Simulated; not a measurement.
# Rb2BiSe2O6, r2SCAN with spin-orbit coupling: a self-consistent calculation at fixed positions

Program: an electronic-structure code (development build), plane waves with its own PAW datasets. The cell is a known structure type with other elements put in, at an estimated volume. It was generated, and needn't be a real material.

## Input

Lengths are in Å, energies in eV and positions fractional. Keys for the starting density, mixing and convergence are left out.

```yaml
crystal:
  lattice:
    - [5.83365, 0.0, 0.0]
    - [-2.916825, 5.052094, 0.0]
    - [-2.916825, 1.684031, 6.943449]
  atoms:
    - { symbol: Rb, position: [0.80169, 0.19831, 0.40497] }
    - { symbol: Rb, position: [0.19831, 0.80169, 0.59503] }
    - { symbol: Bi, position: [0.0, 0.0, 0.0] }
    - { symbol: Se, position: [0.63057, 0.36943, 0.89161] }
    - { symbol: Se, position: [0.36943, 0.63057, 0.10839] }
    - { symbol: O, position: [0.74897, 0.25103, 0.78901] }
    - { symbol: O, position: [0.74897, 0.70893, 0.78901] }
    - { symbol: O, position: [0.29107, 0.25103, 0.78901] }
    - { symbol: O, position: [0.25103, 0.74897, 0.21099] }
    - { symbol: O, position: [0.70893, 0.74897, 0.21099] }
    - { symbol: O, position: [0.25103, 0.29107, 0.21099] }
kpoints:
  mp_grid: { grid: [4, 4, 3], shift: [0.0, 0.0, 0.0] }
magnetization:
  noncollinear: true
  spin_orbit: true
scf:
  occupations: { method: fermi_dirac }
hamiltonian:
  pseudopotentials: { kind: paw_fr }
  xc: r2scan
basis:
  ecutwfc: 500
```

## Result

- Free energy: -33282.6446 eV per cell, -3025.6950 eV per atom (its zero depends on the PAW datasets)
- Energy extrapolated to zero smearing: -33282.6030 eV per cell
- Valence electrons: 101
- k-points at the start of the run: 17
- Spin: spinor wavefunctions, with every site's spin moment under 0.01 μB

Electrons near each atom are the smooth valence density's integral over a sphere (radii in Å: Rb 1.40, Bi 1.40, Se 1.40, O 0.95). The spheres may overlap, only waves up to 11 Å⁻¹ are summed, and the values aren't ionic charges.

| Atom | Electrons |
|---|---|
| Rb 1 | 7.44 |
| Rb 2 | 7.44 |
| Bi 3 | 12.81 |
| Se 4 | 16.89 |
| Se 5 | 16.89 |
| O 6 | 5.78 |
| O 7 | 5.78 |
| O 8 | 5.78 |
| O 9 | 5.78 |
| O 10 | 5.78 |
| O 11 | 5.78 |

Long-wave Fourier components of the smooth valence density, as its integral over the cell times exp(-iG·r), in electrons:

| h k l | d, Å | Re | Im |
|---|---|---|---|
| 0 0 1 | 6.943 | 31.5 | 0.00 |
| 0 1 0 | 4.910 | -5.66 | 0.00 |
| 1 0 0 | 4.910 | -5.66 | 0.00 |
| 1 -1 -1 | 4.910 | -5.68 | 0.00 |
| 0 1 1 | 4.545 | 9.42 | 0.00 |
| 1 0 -1 | 4.545 | 9.42 | 0.00 |
| 1 -1 0 | 4.545 | 9.41 | 0.00 |
| 1 0 1 | 3.626 | -21.7 | 0.00 |
| 0 1 -1 | 3.626 | -21.7 | 0.00 |
| 1 -1 -2 | 3.626 | -21.7 | 0.00 |
| 0 0 2 | 3.472 | -8.36 | 0.00 |
| 1 0 -2 | 3.214 | 36.7 | 0.00 |
| 0 1 2 | 3.214 | 36.7 | 0.00 |
| 1 -1 1 | 3.214 | 36.7 | 0.00 |

This state isn't known to be the ground state.
